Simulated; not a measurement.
# Ni3Lu, r2SCAN: a self-consistent calculation at fixed positions

Program: an electronic-structure code (development build), plane waves with its own PAW datasets. The cell is a known structure type with other elements put in, at an estimated volume. It was generated, and needn't be a real material.

## Input

Lengths are in Å, energies in eV and positions fractional. Keys for the starting density, mixing and convergence are left out.

```yaml
crystal:
  lattice:
    - [3.70079, 0.0, 0.0]
    - [0.0, 3.70079, 0.0]
    - [0.0, 0.0, 3.70079]
  atoms:
    - { symbol: Ni, position: [0.0, 0.5, 0.5] }
    - { symbol: Ni, position: [0.5, 0.0, 0.5] }
    - { symbol: Ni, position: [0.5, 0.5, 0.0] }
    - { symbol: Lu, position: [0.0, 0.0, 0.0] }
kpoints:
  mp_grid: { grid: [5, 5, 5], shift: [0.0, 0.0, 0.0] }
magnetization:
  spin_polarized: false
scf:
  occupations: { method: fermi_dirac }
  lower_state_search: "off"
hamiltonian:
  pseudopotentials: { kind: paw }
  xc: r2scan
basis:
  ecutwfc: 500
```

## Result

- Free energy: -32280.6916 eV per cell, -8070.1729 eV per atom (its zero depends on the PAW datasets)
- Energy extrapolated to zero smearing: -32280.6473 eV per cell
- Valence electrons: 79
- k-points at the start of the run: 10
- Spin: not polarised

Electrons near each atom are the smooth valence density's integral over a sphere (radii in Å: Ni 1.38, Lu 1.40). The spheres may overlap, only waves up to 11 Å⁻¹ are summed, and the values aren't ionic charges.

| Atom | Electrons |
|---|---|
| Ni 1 | 17.91 |
| Ni 2 | 17.91 |
| Ni 3 | 17.91 |
| Lu 4 | 23.46 |

Long-wave Fourier components of the smooth valence density, as its integral over the cell times exp(-iG·r), in electrons:

| h k l | d, Å | Re | Im |
|---|---|---|---|
| 0 0 1 | 3.701 | 4.32 | 0.00 |
| 0 1 0 | 3.701 | 4.32 | 0.00 |
| 1 0 0 | 3.701 | 4.32 | 0.00 |
| 0 1 1 | 2.617 | 3.10 | 0.00 |
| 0 1 -1 | 2.617 | 3.10 | 0.00 |
| 1 0 1 | 2.617 | 3.10 | 0.00 |
| 1 0 -1 | 2.617 | 3.10 | 0.00 |
| 1 1 0 | 2.617 | 3.10 | 0.00 |
| 1 -1 0 | 2.617 | 3.10 | 0.00 |
| 1 1 1 | 2.137 | 46.5 | 0.00 |
| 1 1 -1 | 2.137 | 46.5 | 0.00 |
| 1 -1 1 | 2.137 | 46.5 | 0.00 |
| 1 -1 -1 | 2.137 | 46.5 | 0.00 |
| 0 0 2 | 1.850 | 40.9 | 0.00 |

This state isn't known to be the ground state.
